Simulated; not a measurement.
# Br4Zn8N4, a composed functional: a self-consistent calculation at fixed positions

Program: an electronic-structure code (development build), plane waves with its own PAW datasets. The cell is a known structure type with other elements put in, at an estimated volume, with no exact symmetry. It was generated, and needn't be a real material.

## Input

Lengths are in Å, energies in eV and positions fractional. Keys for the starting density, mixing and convergence are left out.

```yaml
crystal:
  lattice:
    - [6.18450199, 0.15864094, 0.15782936]
    - [0.19505112, 7.64767937, 0.14654015]
    - [0.15458205, 0.11673339, 5.90932631]
  atoms:
    - { symbol: Br, position: [0.417823, 0.378983, 0.376261] }
    - { symbol: Br, position: [0.57373, 0.620624, 0.875707] }
    - { symbol: Br, position: [0.077523, 0.878291, 0.873154] }
    - { symbol: Br, position: [0.919763, 0.115852, 0.374222] }
    - { symbol: Zn, position: [0.63384, 0.684545, 0.349849] }
    - { symbol: Zn, position: [0.374567, 0.31787, 0.845427] }
    - { symbol: Zn, position: [0.868607, 0.18174, 0.838947] }
    - { symbol: Zn, position: [0.135421, 0.822514, 0.348943] }
    - { symbol: Zn, position: [0.482338, 0.96818, 0.655755] }
    - { symbol: Zn, position: [0.523152, 0.033458, 0.155623] }
    - { symbol: Zn, position: [0.017473, 0.468846, 0.154426] }
    - { symbol: Zn, position: [0.977316, 0.532985, 0.660467] }
    - { symbol: "N", position: [0.429023, 0.875937, 0.373956] }
    - { symbol: "N", position: [0.566422, 0.12006, 0.870905] }
    - { symbol: "N", position: [0.06813, 0.375845, 0.875768] }
    - { symbol: "N", position: [0.928953, 0.623488, 0.371892] }
kpoints:
  mp_grid: { grid: [3, 3, 3], shift: [0.5, 0.5, 0.5] }
magnetization:
  spin_polarized: false
scf:
  occupations: { method: fermi_dirac }
  lower_state_search: "off"
hamiltonian:
  pseudopotentials: { kind: paw }
  xc: { exchange: { rpw86: 0.83, rpbe: 0.17 }, correlation: lyp }
basis:
  ecutwfc: 420
```

## Result

- Free energy: -39568.2505 eV per cell, -2473.0157 eV per atom (its zero depends on the PAW datasets)
- Energy extrapolated to zero smearing: -39568.2505 eV per cell
- Valence electrons: 144
- k-points at the start of the run: 14
- Spin: not polarised

Electrons near each atom are the smooth valence density's integral over a sphere (radii in Å: Br 1.40, Zn 1.40, N 1.02). The spheres may overlap, only waves up to 11 Å⁻¹ are summed, and the values aren't ionic charges.

| Atom | Electrons |
|---|---|
| Br 1 | 6.11 |
| Br 2 | 6.11 |
| Br 3 | 6.13 |
| Br 4 | 6.14 |
| Zn 5 | 11.73 |
| Zn 6 | 11.68 |
| Zn 7 | 11.48 |
| Zn 8 | 11.54 |
| Zn 9 | 11.71 |
| Zn 10 | 11.99 |
| Zn 11 | 11.93 |
| Zn 12 | 11.94 |
| N 13 | 5.07 |
| N 14 | 5.08 |
| N 15 | 5.06 |
| N 16 | 5.05 |

Long-wave Fourier components of the smooth valence density, as its integral over the cell times exp(-iG·r), in electrons:

| h k l | d, Å | Re | Im |
|---|---|---|---|
| 0 1 0 | 7.636 | 0.62 | 0.18 |
| 1 0 0 | 6.173 | -0.41 | 0.69 |
| 0 0 1 | 5.900 | -0.48 | 0.79 |
| 1 1 0 | 4.921 | -26.6 | 0.15 |
| 0 1 1 | 4.755 | 21.9 | -24.7 |
| 1 -1 0 | 4.688 | -26.6 | -0.38 |
| 0 1 -1 | 4.588 | -23.4 | -23.9 |
| 1 0 1 | 4.376 | -0.25 | -0.17 |
| 1 0 -1 | 4.162 | 0.45 | 0.00 |
| 1 1 1 | 3.904 | -5.70 | 9.25 |
| 0 2 0 | 3.818 | 11.5 | 0.18 |
| 1 -1 1 | 3.698 | -5.58 | 7.86 |
| 1 1 -1 | 3.666 | 4.90 | 8.49 |
| 1 -1 -1 | 3.643 | 4.47 | 8.43 |

This state isn't known to be the ground state.
